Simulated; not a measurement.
# Pt6Yb2P2, a composed functional: a self-consistent calculation at fixed positions

Program: an electronic-structure code (development build), plane waves with its own PAW datasets. The cell is a known structure type with other elements put in, at an estimated volume. It was generated, and needn't be a real material.

## Input

Lengths are in Å, energies in eV and positions fractional. Keys for the starting density, mixing and convergence are left out.

```yaml
crystal:
  lattice:
    - [5.47479509, 0.0, 0.0]
    - [0.0, 5.47479509, 0.0]
    - [0.0, 0.0, 5.1663334]
  atoms:
    - { symbol: Pt, position: [0.0, 0.5, 0.1451] }
    - { symbol: Pt, position: [0.5, 0.0, 0.8549] }
    - { symbol: Pt, position: [0.25, 0.25, 0.5] }
    - { symbol: Pt, position: [0.25, 0.75, 0.5] }
    - { symbol: Pt, position: [0.75, 0.75, 0.5] }
    - { symbol: Pt, position: [0.75, 0.25, 0.5] }
    - { symbol: Yb, position: [0.0, 0.0, 0.0] }
    - { symbol: Yb, position: [0.5, 0.5, 0.0] }
    - { symbol: P, position: [0.0, 0.5, 0.7211] }
    - { symbol: P, position: [0.5, 0.0, 0.2789] }
kpoints:
  mp_grid: { grid: [4, 4, 4], shift: [0.0, 0.0, 0.0] }
magnetization:
  spin_polarized: false
scf:
  occupations: { method: cold, width: 0.0661 }
  lower_state_search: "off"
hamiltonian:
  pseudopotentials: { kind: paw }
  xc: { exchange: { b88: 0.48, rpw86: 0.52 }, correlation: lyp }
basis:
  ecutwfc: 420
```

## Result

- Free energy: -104619.5457 eV per cell, -10461.9546 eV per atom (its zero depends on the PAW datasets)
- Energy extrapolated to zero smearing: -104619.5514 eV per cell
- Valence electrons: 166
- k-points at the start of the run: 18
- Spin: not polarised

Electrons near each atom are the smooth valence density's integral over a sphere (radii in Å: Pt 1.40, Yb 1.40, P 1.39). The spheres may overlap, only waves up to 11 Å⁻¹ are summed, and the values aren't ionic charges.

| Atom | Electrons |
|---|---|
| Pt 1 | 17.53 |
| Pt 2 | 17.53 |
| Pt 3 | 17.53 |
| Pt 4 | 17.53 |
| Pt 5 | 17.53 |
| Pt 6 | 17.53 |
| Yb 7 | 22.23 |
| Yb 8 | 22.23 |
| P 9 | 6.14 |
| P 10 | 6.14 |

Long-wave Fourier components of the smooth valence density, as its integral over the cell times exp(-iG·r), in electrons:

| h k l | d, Å | Re | Im |
|---|---|---|---|
| 0 0 1 | 5.166 | -1.47 | 0.00 |
| 1 1 0 | 3.871 | 5.74 | 0.00 |
| 1 -1 0 | 3.871 | 5.74 | 0.00 |
| 0 1 1 | 3.757 | 0.00 | 15.3 |
| 0 1 -1 | 3.757 | 0.00 | -15.3 |
| 1 0 1 | 3.757 | 0.00 | -15.3 |
| 1 0 -1 | 3.757 | 0.00 | 15.3 |
| 1 1 1 | 3.098 | 20.3 | 0.00 |
| 1 1 -1 | 3.098 | 20.3 | 0.00 |
| 1 -1 1 | 3.098 | 20.3 | 0.00 |
| 1 -1 -1 | 3.098 | 20.3 | 0.00 |
| 0 2 0 | 2.737 | 14.1 | 0.00 |
| 2 0 0 | 2.737 | 14.1 | 0.00 |
| 0 0 2 | 2.583 | 60.1 | 0.00 |

This state isn't known to be the ground state.
